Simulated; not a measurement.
# Pt4Se8, revPBE: a self-consistent calculation at fixed positions

Program: an electronic-structure code (development build), plane waves with its own PAW datasets. The cell is a crystal's, with a point defect. It was generated, and needn't be a real material.

## Input

Lengths are in Å, energies in eV and positions fractional. Keys for the starting density, mixing and convergence are left out.

```yaml
crystal:
  lattice:
    - [1.857476, 3.26462, -4.993726]
    - [-3.851416, 6.49181, -0.074045]
    - [4.012878, 0.035111, 5.125684]
  atoms:
    - { symbol: Pt, position: [0.000533, 0.00122, 0.0033] }
    - { symbol: Pt, position: [0.993359, 0.500379, 0.998723] }
    - { symbol: Pt, position: [0.504481, 0.24579, 0.498334] }
    - { symbol: Se, position: [0.504778, 0.748761, 0.499122] }
    - { symbol: Se, position: [0.037954, 0.310813, 0.285748] }
    - { symbol: Se, position: [0.036761, 0.812087, 0.293184] }
    - { symbol: Se, position: [0.545648, 0.067716, 0.794105] }
    - { symbol: Se, position: [0.533859, 0.561111, 0.781367] }
    - { symbol: Se, position: [0.454418, 0.437764, 0.205801] }
    - { symbol: Pt, position: [0.453903, 0.939432, 0.204189] }
    - { symbol: Se, position: [0.964564, 0.188335, 0.708632] }
    - { symbol: Se, position: [0.957152, 0.685745, 0.706387] }
kpoints:
  mp_grid: { grid: [4, 3, 3], shift: [0.0, 0.0, 0.0] }
magnetization:
  spin_polarized: false
scf:
  occupations: { method: tetrahedron }
  lower_state_search: "off"
hamiltonian:
  pseudopotentials: { kind: paw }
  xc: revpbe
total_charge: -1
basis:
  ecutwfc: 420
```

## Result

- Free energy: -93906.3273 eV per cell, -7825.5273 eV per atom (its zero depends on the PAW datasets)
- Valence electrons: 201
- k-points at the start of the run: 19
- Spin: not polarised

Electrons near each atom are the smooth valence density's integral over a sphere (radii in Å: Pt 1.40, Se 1.40). The spheres may overlap, only waves up to 11 Å⁻¹ are summed, and the values aren't ionic charges.

| Atom | Electrons |
|---|---|
| Pt 1 | 17.18 |
| Pt 2 | 17.14 |
| Pt 3 | 17.16 |
| Se 4 | 15.17 |
| Se 5 | 15.06 |
| Se 6 | 15.03 |
| Se 7 | 15.06 |
| Se 8 | 15.07 |
| Se 9 | 15.04 |
| Pt 10 | 17.00 |
| Se 11 | 15.04 |
| Se 12 | 15.06 |

Long-wave Fourier components of the smooth valence density, as its integral over the cell times exp(-iG·r), in electrons:

| h k l | d, Å | Re | Im |
|---|---|---|---|
| 0 1 0 | 7.022 | 1.53 | -1.96 |
| 0 0 1 | 5.701 | 1.93 | -1.60 |
| 1 0 0 | 5.495 | 0.52 | 0.30 |
| 1 1 -1 | 5.065 | 0.44 | -2.93 |
| 1 0 -1 | 5.037 | 57.5 | -1.52 |
| 0 1 -1 | 4.976 | 0.38 | 2.21 |
| 1 1 0 | 4.803 | -0.95 | 0.55 |
| 0 1 1 | 4.026 | 1.21 | -2.11 |
| 1 -1 0 | 3.970 | -0.54 | -1.12 |
| 1 2 -1 | 3.555 | 2.08 | -0.88 |
| 1 -1 -1 | 3.527 | -0.65 | 0.12 |
| 0 2 0 | 3.511 | 0.60 | -1.69 |
| 1 0 1 | 3.364 | 1.57 | -1.10 |
| 0 2 -1 | 3.323 | 0.32 | 1.78 |

This state isn't known to be the ground state.
